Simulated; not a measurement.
# Sn4Ni4Y4, a composed functional: a self-consistent calculation at fixed positions

Program: an electronic-structure code (development build), plane waves with its own PAW datasets. The cell is strained, with displaced atoms. It was generated, and needn't be a real material.

## Input

Lengths are in Å, energies in eV and positions fractional. Keys for the starting density, mixing and convergence are left out.

```yaml
crystal:
  lattice:
    - [7.326595, -0.014795, -0.039794]
    - [-0.009216, 4.459802, -0.006506]
    - [-0.042854, -0.011247, 7.642027]
  atoms:
    - { symbol: Sn, position: [0.299397, 0.249489, 0.418109] }
    - { symbol: Sn, position: [0.208679, 0.774706, 0.901164] }
    - { symbol: Sn, position: [0.808582, 0.264502, 0.070324] }
    - { symbol: Sn, position: [0.681208, 0.752392, 0.599991] }
    - { symbol: Ni, position: [0.212756, 0.267939, 0.08857] }
    - { symbol: Ni, position: [0.315111, 0.754514, 0.59253] }
    - { symbol: Ni, position: [0.695559, 0.245422, 0.421037] }
    - { symbol: Ni, position: [0.785529, 0.746105, 0.91924] }
    - { symbol: "Y", position: [0.979421, 0.227285, 0.69846] }
    - { symbol: "Y", position: [0.51097, 0.736111, 0.213834] }
    - { symbol: "Y", position: [0.485074, 0.270905, 0.79646] }
    - { symbol: "Y", position: [0.00234, 0.751867, 0.278925] }
kpoints:
  mp_grid: { grid: [3, 4, 3], shift: [0.0, 0.5, 0.0] }
magnetization:
  spin_polarized: false
scf:
  occupations: { method: fermi_dirac }
  lower_state_search: "off"
hamiltonian:
  pseudopotentials: { kind: paw }
  xc:
    exchange: { pbe: { weight: 1.0, kappa: 1.232, mu: 0.109 } }
    correlation: pbe
basis:
  ecutwfc: 420
```

## Result

- Free energy: -62019.2672 eV per cell, -5168.2723 eV per atom (its zero depends on the PAW datasets)
- Energy extrapolated to zero smearing: -62019.1552 eV per cell
- Valence electrons: 172
- k-points at the start of the run: 18
- Spin: not polarised

Electrons near each atom are the smooth valence density's integral over a sphere (radii in Å: Sn 1.40, Ni 1.38, Y 1.40). The spheres may overlap, only waves up to 11 Å⁻¹ are summed, and the values aren't ionic charges.

| Atom | Electrons |
|---|---|
| Sn 1 | 12.46 |
| Sn 2 | 12.47 |
| Sn 3 | 12.48 |
| Sn 4 | 12.51 |
| Ni 5 | 17.55 |
| Ni 6 | 17.69 |
| Ni 7 | 17.53 |
| Ni 8 | 17.68 |
| Y 9 | 8.85 |
| Y 10 | 8.85 |
| Y 11 | 8.91 |
| Y 12 | 8.82 |

Long-wave Fourier components of the smooth valence density, as its integral over the cell times exp(-iG·r), in electrons:

| h k l | d, Å | Re | Im |
|---|---|---|---|
| 0 0 1 | 7.642 | 0.76 | 3.22 |
| 1 0 0 | 7.326 | -6.19 | 0.33 |
| 1 0 -1 | 5.318 | 22.3 | 3.35 |
| 1 0 1 | 5.260 | 20.5 | -1.84 |
| 0 1 0 | 4.460 | -0.88 | 0.10 |
| 0 1 -1 | 3.857 | 22.6 | -1.39 |
| 0 1 1 | 3.847 | -28.4 | 3.92 |
| 0 0 2 | 3.821 | 23.1 | -2.08 |
| 1 -1 0 | 3.816 | 2.83 | 2.42 |
| 1 1 0 | 3.803 | 0.55 | -3.85 |
| 2 0 0 | 3.663 | -52.4 | 2.94 |
| 1 -1 -1 | 3.419 | 20.3 | -0.91 |
| 1 1 -1 | 3.416 | -23.4 | -3.74 |
| 1 -1 1 | 3.410 | 17.5 | -3.42 |

This state isn't known to be the ground state.
